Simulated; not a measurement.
# Sn2W, LDA: a self-consistent calculation at fixed positions

Program: an electronic-structure code (development build), plane waves with its own PAW datasets. The cell is a known structure type with other elements put in, then strained and with its atoms displaced. It was generated, and needn't be a real material.

## Input

Lengths are in Å, energies in eV and positions fractional. Keys for the starting density, mixing and convergence are left out.

```yaml
crystal:
  lattice:
    - [0.000668, 3.564048, 0.000175]
    - [3.563663, 0.000668, -0.000408]
    - [1.782662, 1.782144, -4.344675]
  atoms:
    - { symbol: Sn, position: [0.352008, 0.343747, 0.314026] }
    - { symbol: Sn, position: [0.677329, 0.672258, 0.650953] }
    - { symbol: W, position: [0.947461, 0.009548, 0.990434] }
kpoints:
  mp_grid: { grid: [6, 6, 4], shift: [0.5, 0.5, 0.0] }
magnetization:
  spin_polarized: false
scf:
  occupations: { method: gaussian, width: 0.0356 }
  lower_state_search: "off"
hamiltonian:
  pseudopotentials: { kind: paw }
  xc: lda
basis:
  ecutwfc: 420
```

## Result

- Free energy: -21887.6648 eV per cell, -7295.8883 eV per atom (its zero depends on the PAW datasets)
- Energy extrapolated to zero smearing: -21887.6644 eV per cell
- Valence electrons: 42
- k-points at the start of the run: 72
- Spin: not polarised

Electrons near each atom are the smooth valence density's integral over a sphere (radii in Å: Sn 1.40, W 1.40). The spheres may overlap, only waves up to 11 Å⁻¹ are summed, and the values aren't ionic charges.

| Atom | Electrons |
|---|---|
| Sn 1 | 12.62 |
| Sn 2 | 12.59 |
| W 3 | 12.47 |

Long-wave Fourier components of the smooth valence density, as its integral over the cell times exp(-iG·r), in electrons:

| h k l | d, Å | Re | Im |
|---|---|---|---|
| 0 0 1 | 4.345 | -0.11 | -0.53 |
| 1 0 0 | 3.298 | -1.45 | 3.54 |
| 0 1 1 | 3.297 | -0.58 | -0.53 |
| 1 0 1 | 3.297 | -1.07 | 2.99 |
| 0 1 0 | 3.297 | -0.89 | -0.04 |
| 1 1 1 | 2.521 | 19.3 | 1.46 |
| 1 -1 0 | 2.520 | 19.2 | 1.67 |
| 0 1 2 | 2.248 | 16.7 | 2.33 |
| 1 0 -1 | 2.248 | 16.4 | -1.15 |
| 1 0 2 | 2.248 | 16.3 | 3.62 |
| 0 1 -1 | 2.247 | 16.7 | -2.50 |
| 1 1 2 | 2.180 | -1.78 | 1.27 |
| 1 1 0 | 2.180 | -0.98 | 2.00 |
| 1 -1 -1 | 2.180 | -1.25 | 2.34 |

This state isn't known to be the ground state.
